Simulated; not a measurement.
# Co2F4Pd5ZnSe, r2SCAN: a self-consistent calculation at fixed positions

Program: an electronic-structure code (development build), plane waves with its own PAW datasets. The cell is a stack of two films. It was generated, and needn't be a real material.

## Input

Lengths are in Å, energies in eV and positions fractional. Keys for the starting density, mixing and convergence are left out.

```yaml
crystal:
  lattice:
    - [3.668425, 0.147857, -0.079964]
    - [0.162905, 4.247931, 0.018674]
    - [-0.219414, 0.046507, 10.66883]
  atoms:
    - { symbol: Co, position: [0.354252, 0.487598, 0.079501] }
    - { symbol: Co, position: [0.827168, 0.956069, 0.210927] }
    - { symbol: F, position: [0.578406, 0.825707, 0.069309] }
    - { symbol: F, position: [0.134968, 0.119065, 0.077935] }
    - { symbol: F, position: [0.077539, 0.61704, 0.214153] }
    - { symbol: F, position: [0.641719, 0.361279, 0.209281] }
    - { symbol: Pd, position: [0.262789, 0.581883, 0.873998] }
    - { symbol: Pd, position: [0.754797, 0.082869, 0.858904] }
    - { symbol: Pd, position: [0.299505, 0.586159, 0.588044] }
    - { symbol: Pd, position: [0.756103, 0.085405, 0.584741] }
    - { symbol: Pd, position: [0.776004, 0.573942, 0.421717] }
    - { symbol: Zn, position: [0.300029, 0.071584, 0.419014] }
    - { symbol: Se, position: [0.736306, 0.593935, 0.718307] }
kpoints:
  mp_grid: { grid: [5, 4, 2], shift: [0.5, 0.5, 0.5] }
magnetization:
  spin_polarized: false
scf:
  occupations: { method: gaussian, width: 0.1003 }
  lower_state_search: "off"
hamiltonian:
  pseudopotentials: { kind: paw }
  xc: r2scan
basis:
  ecutwfc: 500
```

## Result

- Free energy: -57227.6159 eV per cell, -4402.1243 eV per atom (its zero depends on the PAW datasets)
- Energy extrapolated to zero smearing: -57227.5907 eV per cell
- Valence electrons: 180
- k-points at the start of the run: 20
- Spin: not polarised

Electrons near each atom are the smooth valence density's integral over a sphere (radii in Å: Co 1.39, F 0.96, Pd 1.40, Zn 1.40, Se 1.40). The spheres may overlap, only waves up to 11 Å⁻¹ are summed, and the values aren't ionic charges.

| Atom | Electrons |
|---|---|
| Co 1 | 18.40 |
| Co 2 | 18.09 |
| F 3 | 6.88 |
| F 4 | 6.79 |
| F 5 | 6.92 |
| F 6 | 6.88 |
| Pd 7 | 17.51 |
| Pd 8 | 17.26 |
| Pd 9 | 17.91 |
| Pd 10 | 17.53 |
| Pd 11 | 17.37 |
| Zn 12 | 11.33 |
| Se 13 | 15.86 |

Long-wave Fourier components of the smooth valence density, as its integral over the cell times exp(-iG·r), in electrons:

| h k l | d, Å | Re | Im |
|---|---|---|---|
| 0 0 1 | 10.661 | -0.94 | 1.57 |
| 0 0 2 | 5.330 | 3.73 | -16.4 |
| 0 1 0 | 4.238 | -16.2 | 12.7 |
| 0 1 1 | 3.953 | -2.66 | -11.3 |
| 0 1 -1 | 3.923 | 2.36 | 7.61 |
| 1 0 0 | 3.658 | -7.73 | 18.4 |
| 0 0 3 | 3.554 | -28.2 | 3.05 |
| 1 0 -1 | 3.506 | 0.06 | -8.75 |
| 1 0 1 | 3.415 | -6.64 | -20.9 |
| 0 1 2 | 3.336 | 0.07 | -1.77 |
| 0 1 -2 | 3.299 | -4.27 | -10.4 |
| 1 0 -2 | 3.078 | -11.0 | -32.7 |
| 1 0 2 | 2.957 | -14.2 | -20.4 |
| 1 1 0 | 2.884 | 17.7 | 30.4 |

This state isn't known to be the ground state.
